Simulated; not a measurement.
# ErIr, a composed functional: a self-consistent calculation at fixed positions

Program: an electronic-structure code (development build), plane waves with its own PAW datasets. The cell is a known structure type with other elements put in, at an estimated volume. It was generated, and needn't be a real material.

## Input

Lengths are in Å, energies in eV and positions fractional. Keys for the starting density, mixing and convergence are left out.

```yaml
crystal:
  lattice:
    - [0.0, 2.701456, 2.701456]
    - [2.701456, 0.0, 2.701456]
    - [2.701456, 2.701456, 0.0]
  atoms:
    - { symbol: Er, position: [0.0, 0.0, 0.0] }
    - { symbol: Ir, position: [0.5, 0.5, 0.5] }
kpoints:
  mp_grid: { grid: [4, 4, 4], shift: [0, 0, 0] }
magnetization:
  spin_polarized: false
scf:
  occupations: { method: fermi_dirac, width: 0.0879 }
hamiltonian:
  pseudopotentials: { kind: paw }
  xc:
    exchange: pbe
    correlation: pbe
    exx: { coeff: 0.387, omega: 0.124 }
basis:
  ecutwfc: 420
```

## Result

The hybrid ran on the mesh above. Its free energy and density were then corrected to a 6×6×6 mesh, by adding the change that a PBE run showed between the two meshes.

- Free energy: -24020.2874 eV per cell, -12010.1437 eV per atom (its zero depends on the PAW datasets)
- Valence electrons: 39
- Spin: not polarised

Electrons near each atom are the smooth valence density's integral over a sphere (radii in Å: Er 1.40, Ir 1.40). The spheres may overlap, only waves up to 11 Å⁻¹ are summed, and the values aren't ionic charges.

| Atom | Electrons |
|---|---|
| Er 1 | 20.31 |
| Ir 2 | 16.28 |

Long-wave Fourier components of the smooth valence density, as the integral over the cell of the density times exp(-iG·r), in electrons:

| h k l | d, Å | Re | Im |
|---|---|---|---|
| 0 0 1 | 3.119 | 4.41 | 0.00 |
| 0 1 0 | 3.119 | 4.41 | 0.00 |
| 1 0 0 | 3.119 | 4.44 | 0.00 |
| 1 1 1 | 3.119 | 4.44 | 0.00 |
| 0 1 1 | 2.701 | 22.5 | 0.00 |
| 1 0 1 | 2.701 | 22.5 | 0.00 |
| 1 1 0 | 2.701 | 22.5 | 0.00 |
| 1 2 1 | 1.910 | 14.9 | 0.00 |
| 2 1 1 | 1.910 | 14.9 | 0.00 |
| 0 1 -1 | 1.910 | 14.9 | 0.00 |
| 1 0 -1 | 1.910 | 14.9 | 0.00 |
| 1 1 2 | 1.910 | 14.9 | 0.00 |
| 1 -1 0 | 1.910 | 14.9 | 0.00 |
| 0 1 2 | 1.629 | 4.11 | 0.00 |

A later search on this cell and these settings reached a state 298 meV per atom lower, so the state above isn't the ground state. Spin polarisation was switched off, and a magnetic state may lie much lower.
